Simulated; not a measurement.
# Pb2Ti2O6, r2SCAN +U: a self-consistent calculation at fixed positions

Program: an electronic-structure code (development build), plane waves with its own PAW datasets. The cell matches entry 2107534 of the Crystallography Open Database, at 0.965 times its volume per atom.

## Input

Lengths are in Å, energies in eV and positions fractional. Keys for the starting density, mixing and convergence are left out.

```yaml
crystal:
  lattice:
    - [3.9261973, 0.0, 0.0]
    - [0.0, 7.8523946, 0.0]
    - [0.0, 0.0, 3.9261973]
  atoms:
    - { symbol: Pb, position: [0.0, 0.0, 0.0] }
    - { symbol: Pb, position: [0.0, 0.5, 0.0] }
    - { symbol: Ti, position: [0.5, 0.25, 0.5] }
    - { symbol: Ti, position: [0.5, 0.75, 0.5] }
    - { symbol: O, position: [0.0, 0.25, 0.5] }
    - { symbol: O, position: [0.0, 0.75, 0.5] }
    - { symbol: O, position: [0.5, 0.0, 0.5] }
    - { symbol: O, position: [0.5, 0.5, 0.5] }
    - { symbol: O, position: [0.5, 0.25, 0.0] }
    - { symbol: O, position: [0.5, 0.75, 0.0] }
kpoints:
  mp_grid: { grid: [5, 3, 5], shift: [0.5, 0.5, 0.5] }
magnetization:
  spin_polarized: false
scf:
  occupations: { method: fermi_dirac }
hamiltonian:
  pseudopotentials: { kind: paw }
  xc: r2scan
  hubbard:
    projectors: all-electron-ortho-atomic
    sites:
      - { species: Ti, l: d, u_eff: 4.7 }
      - { species: O, l: p, u_eff: 4.72 }
basis:
  ecutwfc: 500
```

## Result

- Free energy: -32252.7771 eV per cell, -3225.2777 eV per atom (its zero depends on the PAW datasets)
- Energy extrapolated to zero smearing: -32252.7771 eV per cell
- Valence electrons: 88
- k-points at the start of the run: 12
- Spin: not polarised

Electrons near each atom are the smooth valence density's integral over a sphere (radii in Å: Pb 1.40, Ti 1.40, O 0.95). The spheres may overlap, only waves up to 11 Å⁻¹ are summed, and the values aren't ionic charges.

| Atom | Electrons |
|---|---|
| Pb 1 | 11.74 |
| Pb 2 | 11.74 |
| Ti 3 | 11.68 |
| Ti 4 | 11.68 |
| O 5 | 5.84 |
| O 6 | 5.84 |
| O 7 | 5.84 |
| O 8 | 5.84 |
| O 9 | 5.84 |
| O 10 | 5.84 |

Eigenvalues of the Hubbard occupation matrices (for one spin):

- Ti 3 3d: 0.12 0.12 0.12 0.28 0.28
- Ti 4 3d: 0.12 0.12 0.12 0.28 0.28
- O 5 2p: 0.83 0.87 0.87
- O 6 2p: 0.83 0.87 0.87
- O 7 2p: 0.83 0.87 0.87
- O 8 2p: 0.83 0.87 0.87
- O 9 2p: 0.83 0.87 0.87
- O 10 2p: 0.83 0.87 0.87

Long-wave Fourier components of the smooth valence density, as its integral over the cell times exp(-iG·r), in electrons:

| h k l | d, Å | Re | Im |
|---|---|---|---|
| 0 0 1 | 3.926 | -8.54 | 0.00 |
| 0 2 0 | 3.926 | -8.54 | 0.00 |
| 1 0 0 | 3.926 | -8.54 | 0.00 |
| 0 2 1 | 2.776 | 18.1 | 0.00 |
| 0 2 -1 | 2.776 | 18.1 | 0.00 |
| 1 0 1 | 2.776 | 18.1 | 0.00 |
| 1 0 -1 | 2.776 | 18.1 | 0.00 |
| 1 2 0 | 2.776 | 18.1 | 0.00 |
| 1 -2 0 | 2.776 | 18.1 | 0.00 |
| 1 2 1 | 2.267 | 21.6 | 0.00 |
| 1 2 -1 | 2.267 | 21.6 | 0.00 |
| 1 -2 1 | 2.267 | 21.6 | 0.00 |
| 1 -2 -1 | 2.267 | 21.6 | 0.00 |
| 0 0 2 | 1.963 | 35.6 | 0.00 |

This state isn't known to be the ground state.
